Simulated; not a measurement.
# Ba2Ti2O6, r2SCAN: a self-consistent calculation at fixed positions

Program: an electronic-structure code (development build), plane waves with its own PAW datasets. The cell matches entry 9014230 of the Crystallography Open Database, at 0.992 times its volume per atom.

## Input

Lengths are in Å, energies in eV and positions fractional. Keys for the starting density, mixing and convergence are left out.

```yaml
crystal:
  lattice:
    - [4.00382708, 3.99265764, 0.0]
    - [0.022299, 4.00377722, 3.99264767]
    - [4.00382708, 0.01111958, 3.99264767]
  atoms:
    - { symbol: Ba, position: [0.0, 0.0, 0.0], spin: 0.6 }
    - { symbol: Ba, position: [0.5, 0.5, 0.5], spin: 0.6 }
    - { symbol: Ti, position: [0.244, 0.244, 0.244], spin: 4.0 }
    - { symbol: Ti, position: [0.744, 0.744, 0.744], spin: -4.0 }
    - { symbol: O, position: [0.00185, 0.50975, 0.50975], spin: 0.6 }
    - { symbol: O, position: [0.50185, 0.00975, 0.00975], spin: 0.6 }
    - { symbol: O, position: [0.00975, 0.50185, 0.00975], spin: 0.6 }
    - { symbol: O, position: [0.50975, 0.00185, 0.50975], spin: 0.6 }
    - { symbol: O, position: [0.00975, 0.00975, 0.50185], spin: 0.6 }
    - { symbol: O, position: [0.50975, 0.50975, 0.00185], spin: 0.6 }
kpoints:
  mp_grid: { grid: [4, 4, 4], shift: [0.5, 0.5, 0.5] }
magnetization:
  spin_polarized: true
scf:
  occupations: { method: fermi_dirac }
  lower_state_search: "off"
hamiltonian:
  pseudopotentials: { kind: paw }
  xc: r2scan
total_charge: 1
basis:
  ecutwfc: 500
```

## Result

- Free energy: -20377.5181 eV per cell, -2037.7518 eV per atom (its zero depends on the PAW datasets)
- Valence electrons: 79
- Spin: collinear
- Total spin moment of the cell: about 0.9 μB

Electrons near each atom are the smooth valence density's integral over a sphere (radii in Å: Ba 1.40, Ti 1.40, O 0.95). The spheres may overlap, only waves up to 11 Å⁻¹ are summed, and the values aren't ionic charges. The spin moments are the program's own, from other spheres that don't overlap.

| Atom | Electrons | Spin moment, μB |
|---|---|---|
| Ba 1 | 7.39 | 0.00 |
| Ba 2 | 7.39 | 0.00 |
| Ti 3 | 11.83 | -0.04 |
| Ti 4 | 11.83 | -0.04 |
| O 5 | 5.69 | 0.15 |
| O 6 | 5.69 | 0.15 |
| O 7 | 5.69 | 0.15 |
| O 8 | 5.69 | 0.15 |
| O 9 | 5.69 | 0.15 |
| O 10 | 5.69 | 0.15 |

Long-wave Fourier components of the smooth valence density, as its integral over the cell times exp(-iG·r), in electrons:

| h k l | d, Å | Re | Im |
|---|---|---|---|
| 0 1 1 | 3.993 | -16.9 | -1.09 |
| 1 1 0 | 3.993 | -16.9 | -1.09 |
| 1 0 1 | 3.993 | -16.9 | -1.09 |
| 1 2 1 | 2.827 | 11.1 | 4.24 |
| 2 1 1 | 2.827 | 11.1 | 4.24 |
| 1 1 2 | 2.827 | 11.1 | 4.24 |
| 1 0 -1 | 2.819 | 11.0 | 0.00 |
| 1 -1 0 | 2.819 | 11.0 | 0.00 |
| 0 1 -1 | 2.819 | 11.0 | 0.00 |
| 2 2 2 | 2.312 | 13.6 | -8.43 |
| 2 0 0 | 2.303 | 13.9 | -2.82 |
| 0 0 2 | 2.303 | 13.9 | -2.82 |
| 0 2 0 | 2.303 | 13.9 | -2.82 |
| 0 2 2 | 1.996 | 29.1 | -1.86 |

This state isn't known to be the ground state.
